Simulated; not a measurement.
# Ca2Sb2V2, PBE: a self-consistent calculation at fixed positions

Program: an electronic-structure code (development build), plane waves with its own PAW datasets. The cell is a known structure type with other elements put in, at an estimated volume. It was generated, and needn't be a real material.

## Input

Lengths are in Å, energies in eV and positions fractional. Keys for the starting density, mixing and convergence are left out.

```yaml
crystal:
  lattice:
    - [4.41300478, 0.0, 0.0]
    - [-2.20650239, 3.82177451, 0.0]
    - [0.0, 0.0, 8.07646249]
  atoms:
    - { symbol: Ca, position: [0.0, 0.0, 0.0] }
    - { symbol: Ca, position: [0.0, 0.0, 0.5] }
    - { symbol: Sb, position: [0.3333, 0.6667, 0.75] }
    - { symbol: Sb, position: [0.6666, 0.3333, 0.25] }
    - { symbol: V, position: [0.3333, 0.6667, 0.25] }
    - { symbol: V, position: [0.6666, 0.3333, 0.75] }
kpoints:
  mp_grid: { grid: [5, 5, 3], shift: [0.0, 0.0, 0.0] }
magnetization:
  spin_polarized: false
scf:
  occupations: { method: fermi_dirac }
  lower_state_search: "off"
hamiltonian:
  pseudopotentials: { kind: paw }
  xc: pbe
basis:
  ecutwfc: 420
```

## Result

- Free energy: -22426.2703 eV per cell, -3737.7117 eV per atom (its zero depends on the PAW datasets)
- Energy extrapolated to zero smearing: -22426.0714 eV per cell
- Valence electrons: 76
- k-points at the start of the run: 18
- Spin: not polarised

Electrons near each atom are the smooth valence density's integral over a sphere (radii in Å: Ca 1.40, Sb 1.40, V 1.40). The spheres may overlap, only waves up to 11 Å⁻¹ are summed, and the values aren't ionic charges.

| Atom | Electrons |
|---|---|
| Ca 1 | 8.54 |
| Ca 2 | 8.54 |
| Sb 3 | 13.44 |
| Sb 4 | 13.44 |
| V 5 | 12.25 |
| V 6 | 12.25 |

Long-wave Fourier components of the smooth valence density, as its integral over the cell times exp(-iG·r), in electrons:

| h k l | d, Å | Re | Im |
|---|---|---|---|
| 0 0 2 | 4.038 | -28.0 | 0.00 |
| 0 1 0 | 3.822 | -6.88 | 0.00 |
| 1 0 0 | 3.822 | -6.90 | -0.01 |
| 1 -1 0 | 3.822 | -6.90 | -0.01 |
| 0 1 1 | 3.454 | -1.31 | 0.00 |
| 0 1 -1 | 3.454 | 1.31 | 0.00 |
| 1 0 1 | 3.454 | 1.31 | 0.00 |
| 1 0 -1 | 3.454 | -1.31 | 0.00 |
| 1 -1 1 | 3.454 | -1.31 | 0.00 |
| 1 -1 -1 | 3.454 | 1.31 | 0.00 |
| 0 1 2 | 2.776 | 26.7 | 0.00 |
| 0 1 -2 | 2.776 | 26.7 | 0.00 |
| 1 0 2 | 2.776 | 26.7 | 0.01 |
| 1 0 -2 | 2.776 | 26.7 | 0.01 |

This state isn't known to be the ground state.
